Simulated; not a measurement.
# O2Bi2F2Ca2, PBE: a self-consistent calculation at fixed positions

Program: an electronic-structure code (development build), plane waves with its own PAW datasets. The cell is strained, with displaced atoms. It was generated, and needn't be a real material.

## Input

Lengths are in Å, energies in eV and positions fractional. Keys for the starting density, mixing and convergence are left out.

```yaml
crystal:
  lattice:
    - [2.644228, 2.585252, -0.015042]
    - [2.621537, -2.562562, 0.012415]
    - [0.006661, 0.069615, -13.474431]
  atoms:
    - { symbol: O, position: [0.28281, 0.202665, 0.008275] }
    - { symbol: O, position: [0.820965, 0.791425, 0.005753] }
    - { symbol: Bi, position: [0.248297, 0.670894, 0.88647] }
    - { symbol: Bi, position: [0.748281, 0.253953, 0.099893] }
    - { symbol: F, position: [0.240558, 0.248712, 0.506143] }
    - { symbol: F, position: [0.802397, 0.715289, 0.495915] }
    - { symbol: Ca, position: [0.311155, 0.740724, 0.610125] }
    - { symbol: Ca, position: [0.729287, 0.268722, 0.40577] }
kpoints:
  mp_grid: { grid: [5, 5, 2], shift: [0.5, 0.5, 0.0] }
magnetization:
  spin_polarized: false
scf:
  occupations: { method: gaussian, width: 0.0145 }
  lower_state_search: "off"
hamiltonian:
  pseudopotentials: { kind: paw }
  xc: pbe
basis:
  ecutwfc: 420
```

## Result

- Free energy: -31179.9988 eV per cell, -3897.4998 eV per atom (its zero depends on the PAW datasets)
- Energy extrapolated to zero smearing: -31179.9988 eV per cell
- Valence electrons: 76
- k-points at the start of the run: 26
- Spin: not polarised

Electrons near each atom are the smooth valence density's integral over a sphere (radii in Å: O 0.95, Bi 1.40, F 0.96, Ca 1.40). The spheres may overlap, only waves up to 11 Å⁻¹ are summed, and the values aren't ionic charges.

| Atom | Electrons |
|---|---|
| O 1 | 5.64 |
| O 2 | 5.65 |
| Bi 3 | 12.62 |
| Bi 4 | 12.82 |
| F 5 | 6.75 |
| F 6 | 6.76 |
| Ca 7 | 8.42 |
| Ca 8 | 8.59 |

Long-wave Fourier components of the smooth valence density, as its integral over the cell times exp(-iG·r), in electrons:

| h k l | d, Å | Re | Im |
|---|---|---|---|
| 0 0 1 | 13.474 | 5.29 | 1.29 |
| 0 0 2 | 6.737 | 35.2 | -1.06 |
| 0 0 3 | 4.491 | -6.28 | -3.11 |
| 1 0 0 | 3.697 | 0.17 | -0.25 |
| 0 1 0 | 3.665 | -4.37 | -1.20 |
| 1 0 1 | 3.573 | 20.2 | -1.27 |
| 1 0 -1 | 3.558 | -17.4 | 0.72 |
| 0 1 -1 | 3.543 | 19.1 | 1.85 |
| 0 1 1 | 3.530 | -16.3 | -3.33 |
| 0 0 4 | 3.369 | -4.39 | -2.67 |
| 1 0 2 | 3.252 | 7.21 | 3.56 |
| 1 0 -2 | 3.230 | -2.23 | 0.33 |
| 0 1 -2 | 3.229 | 5.39 | 1.65 |
| 0 1 2 | 3.210 | -4.60 | -6.99 |

This state isn't known to be the ground state.
